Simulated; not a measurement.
# Ge4Nd4In2, r2SCAN: a self-consistent calculation at fixed positions

Program: an electronic-structure code (development build), plane waves with its own PAW datasets. The cell is disordered. It was generated, and needn't be a real material.

## Input

Lengths are in Å, energies in eV and positions fractional. Keys for the starting density, mixing and convergence are left out.

```yaml
crystal:
  lattice:
    - [6.087117, 0.990651, 1.092516]
    - [-0.215962, 4.93758, 1.471721]
    - [-0.913707, -0.344379, 7.890471]
  atoms:
    - { symbol: Ge, position: [0.216328, 0.474623, 0.835645] }
    - { symbol: Ge, position: [0.925102, 0.418105, 0.05131] }
    - { symbol: Ge, position: [0.58459, 0.506027, 0.698125] }
    - { symbol: Ge, position: [0.225114, 0.44547, 0.220771] }
    - { symbol: Nd, position: [0.584599, 0.73229, 0.229919] }
    - { symbol: Nd, position: [0.763586, 0.933713, 0.813582] }
    - { symbol: Nd, position: [0.343773, 0.034842, 0.539829] }
    - { symbol: Nd, position: [0.989734, 0.612707, 0.510816] }
    - { symbol: In, position: [0.545333, 0.316416, 0.027751] }
    - { symbol: In, position: [0.223885, 0.925204, 0.926316] }
kpoints:
  mp_grid: { grid: [3, 4, 3], shift: [0.5, 0.5, 0.0] }
magnetization:
  spin_polarized: false
scf:
  occupations: { method: fermi_dirac, width: 0.0121 }
  lower_state_search: standard
hamiltonian:
  pseudopotentials: { kind: paw }
  xc: r2scan
basis:
  ecutwfc: 500
```

## Result

- Free energy: -57803.1960 eV per cell, -5780.3196 eV per atom (its zero depends on the PAW datasets)
- Energy extrapolated to zero smearing: -57803.1820 eV per cell
- Valence electrons: 138
- k-points at the start of the run: 18
- Spin: not polarised

Electrons near each atom are the smooth valence density's integral over a sphere (radii in Å: Ge 1.40, Nd 1.40, In 1.40). The spheres may overlap, only waves up to 11 Å⁻¹ are summed, and the values aren't ionic charges.

| Atom | Electrons |
|---|---|
| Ge 1 | 13.30 |
| Ge 2 | 13.17 |
| Ge 3 | 13.20 |
| Ge 4 | 13.18 |
| Nd 5 | 11.66 |
| Nd 6 | 11.66 |
| Nd 7 | 11.62 |
| Nd 8 | 11.64 |
| In 9 | 11.95 |
| In 10 | 11.64 |

Long-wave Fourier components of the smooth valence density, as its integral over the cell times exp(-iG·r), in electrons:

| h k l | d, Å | Re | Im |
|---|---|---|---|
| 0 0 1 | 7.704 | 21.8 | 12.9 |
| 1 0 0 | 6.181 | -7.79 | -12.2 |
| 0 1 0 | 4.939 | -30.1 | 2.52 |
| 1 0 1 | 4.859 | -1.42 | -0.70 |
| 1 0 -1 | 4.785 | 4.23 | 2.47 |
| 0 1 1 | 4.706 | -10.5 | -4.76 |
| 1 1 0 | 4.181 | -14.9 | 3.95 |
| 1 1 1 | 4.059 | 4.17 | 16.3 |
| 0 0 2 | 3.852 | 0.31 | -4.89 |
| 0 1 -1 | 3.766 | -5.47 | -19.8 |
| 1 -1 0 | 3.601 | -1.31 | 0.09 |
| 1 -1 -1 | 3.494 | -14.2 | 3.23 |
| 0 1 2 | 3.471 | 4.59 | 4.55 |
| 1 1 -1 | 3.383 | 13.5 | -9.02 |

This state isn't known to be the ground state.
